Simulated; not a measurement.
# Na2Ge2Al2WOCl4, PBE: a self-consistent calculation at fixed positions

Program: an electronic-structure code (development build), plane waves with its own PAW datasets. The cell is a stack of two films. It was generated, and needn't be a real material.

## Input

Lengths are in Å, energies in eV and positions fractional. Keys for the starting density, mixing and convergence are left out.

```yaml
crystal:
  lattice:
    - [4.142053, 0.002484, 0.06195]
    - [0.004843, 8.21352, -0.108335]
    - [0.139576, -0.125195, 9.274448]
  atoms:
    - { symbol: Na, position: [0.758531, 0.442361, 0.314571] }
    - { symbol: Na, position: [0.276109, 0.218849, 0.097809] }
    - { symbol: Ge, position: [0.76479, 0.041986, 0.327908] }
    - { symbol: Ge, position: [0.24884, 0.610308, 0.105896] }
    - { symbol: Al, position: [0.262487, 0.831488, 0.324403] }
    - { symbol: Al, position: [0.746421, 0.841573, 0.104785] }
    - { symbol: W, position: [0.999288, 0.28065, 0.823366] }
    - { symbol: O, position: [0.57333, 0.288598, 0.836493] }
    - { symbol: Cl, position: [0.615524, 0.85372, 0.592918] }
    - { symbol: Cl, position: [0.109563, 0.03, 0.885862] }
    - { symbol: Cl, position: [0.09886, 0.223972, 0.577132] }
    - { symbol: Cl, position: [0.080839, 0.544106, 0.763004] }
kpoints:
  mp_grid: { grid: [4, 3, 2], shift: [0.0, 0.5, 0.5] }
magnetization:
  spin_polarized: false
scf:
  occupations: { method: fermi_dirac }
  lower_state_search: "off"
hamiltonian:
  pseudopotentials: { kind: paw }
  xc: pbe
basis:
  ecutwfc: 420
```

## Result

- Free energy: -27910.0423 eV per cell, -2325.8369 eV per atom (its zero depends on the PAW datasets)
- Energy extrapolated to zero smearing: -27909.9131 eV per cell
- Valence electrons: 100
- k-points at the start of the run: 12
- Spin: not polarised

Electrons near each atom are the smooth valence density's integral over a sphere (radii in Å: Na 1.40, Ge 1.40, Al 1.40, W 1.40, O 0.95, Cl 1.28). The spheres may overlap, only waves up to 11 Å⁻¹ are summed, and the values aren't ionic charges.

| Atom | Electrons |
|---|---|
| Na 1 | 8.19 |
| Na 2 | 8.33 |
| Ge 3 | 12.71 |
| Ge 4 | 12.66 |
| Al 5 | 1.83 |
| Al 6 | 1.83 |
| W 7 | 12.95 |
| O 8 | 5.72 |
| Cl 9 | 6.09 |
| Cl 10 | 6.35 |
| Cl 11 | 6.22 |
| Cl 12 | 6.25 |

Long-wave Fourier components of the smooth valence density, as its integral over the cell times exp(-iG·r), in electrons:

| h k l | d, Å | Re | Im |
|---|---|---|---|
| 0 0 1 | 9.269 | 11.5 | -2.52 |
| 0 1 0 | 8.211 | 0.09 | -20.7 |
| 0 1 -1 | 6.229 | -22.0 | -1.47 |
| 0 1 1 | 6.066 | 1.00 | -7.13 |
| 0 0 2 | 4.634 | -15.2 | 5.70 |
| 1 0 0 | 4.141 | 13.4 | -2.63 |
| 0 2 0 | 4.106 | -1.18 | -7.87 |
| 0 1 -2 | 4.083 | -11.4 | -1.33 |
| 0 1 2 | 3.991 | 21.8 | 16.1 |
| 1 0 1 | 3.824 | 9.59 | -12.8 |
| 0 2 -1 | 3.792 | 2.50 | 6.26 |
| 1 0 -1 | 3.739 | -3.99 | -32.0 |
| 0 2 1 | 3.717 | -18.6 | -27.7 |
| 1 1 0 | 3.700 | 0.36 | 1.24 |

This state isn't known to be the ground state.
